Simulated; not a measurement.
# Se6P2Ag2, PBE: a self-consistent calculation at fixed positions

Program: an electronic-structure code (development build), plane waves with its own PAW datasets. The cell is a known structure type with other elements put in, then strained and with its atoms displaced. It was generated, and needn't be a real material.

## Input

Lengths are in Å, energies in eV and positions fractional. Keys for the starting density, mixing and convergence are left out.

```yaml
crystal:
  lattice:
    - [5.711695, 3.801069, 0.132749]
    - [5.772918, -3.899142, 0.134018]
    - [1.510642, -3.862862, -5.739552]
  atoms:
    - { symbol: Se, position: [0.187393, 0.144237, 0.038973] }
    - { symbol: Se, position: [0.810664, 0.863519, 0.948858] }
    - { symbol: P, position: [0.34994, 0.931803, 0.41234] }
    - { symbol: P, position: [0.655961, 0.052413, 0.591065] }
    - { symbol: Se, position: [0.279728, 0.219563, 0.507619] }
    - { symbol: Se, position: [0.726606, 0.765911, 0.498758] }
    - { symbol: Se, position: [0.296902, 0.647885, 0.641945] }
    - { symbol: Se, position: [0.714035, 0.352508, 0.357632] }
    - { symbol: Ag, position: [0.268746, 0.732361, 0.993818] }
    - { symbol: Ag, position: [0.735761, 0.271482, 0.006593] }
kpoints:
  mp_grid: { grid: [3, 4, 3], shift: [0.0, 0.0, 0.0] }
magnetization:
  spin_polarized: false
scf:
  occupations: { method: fermi_dirac }
  lower_state_search: "off"
hamiltonian:
  pseudopotentials: { kind: paw }
  xc: pbe
total_charge: -2
basis:
  ecutwfc: 420
```

## Result

- Free energy: -49490.0261 eV per cell, -4949.0026 eV per atom (its zero depends on the PAW datasets)
- Energy extrapolated to zero smearing: -49489.9675 eV per cell
- Valence electrons: 146
- k-points at the start of the run: 19
- Spin: not polarised

Electrons near each atom are the smooth valence density's integral over a sphere (radii in Å: Se 1.40, P 1.39, Ag 1.40). The spheres may overlap, only waves up to 11 Å⁻¹ are summed, and the values aren't ionic charges.

| Atom | Electrons |
|---|---|
| Se 1 | 15.17 |
| Se 2 | 15.25 |
| P 3 | 5.33 |
| P 4 | 5.32 |
| Se 5 | 15.25 |
| Se 6 | 15.26 |
| Se 7 | 15.25 |
| Se 8 | 15.14 |
| Ag 9 | 17.93 |
| Ag 10 | 17.94 |

Long-wave Fourier components of the smooth valence density, as its integral over the cell times exp(-iG·r), in electrons:

| h k l | d, Å | Re | Im |
|---|---|---|---|
| 0 1 1 | 5.927 | -9.08 | -0.02 |
| 1 0 0 | 5.850 | -9.10 | 0.54 |
| 0 0 1 | 5.773 | 8.38 | 1.60 |
| 1 1 0 | 5.593 | 16.3 | -2.36 |
| 0 1 0 | 5.307 | 7.54 | 0.13 |
| 1 0 -1 | 5.253 | 6.43 | 0.04 |
| 1 1 1 | 4.569 | 14.0 | -0.34 |
| 1 -1 -1 | 3.850 | 2.61 | -0.23 |
| 1 1 -1 | 3.627 | 43.8 | 1.08 |
| 0 1 2 | 3.504 | 21.4 | 0.30 |
| 1 0 1 | 3.488 | 27.3 | -0.77 |
| 1 2 1 | 3.438 | -25.9 | 0.11 |
| 2 1 0 | 3.393 | -21.1 | 0.17 |
| 1 -1 -2 | 3.203 | 0.89 | -0.92 |

This state isn't known to be the ground state.
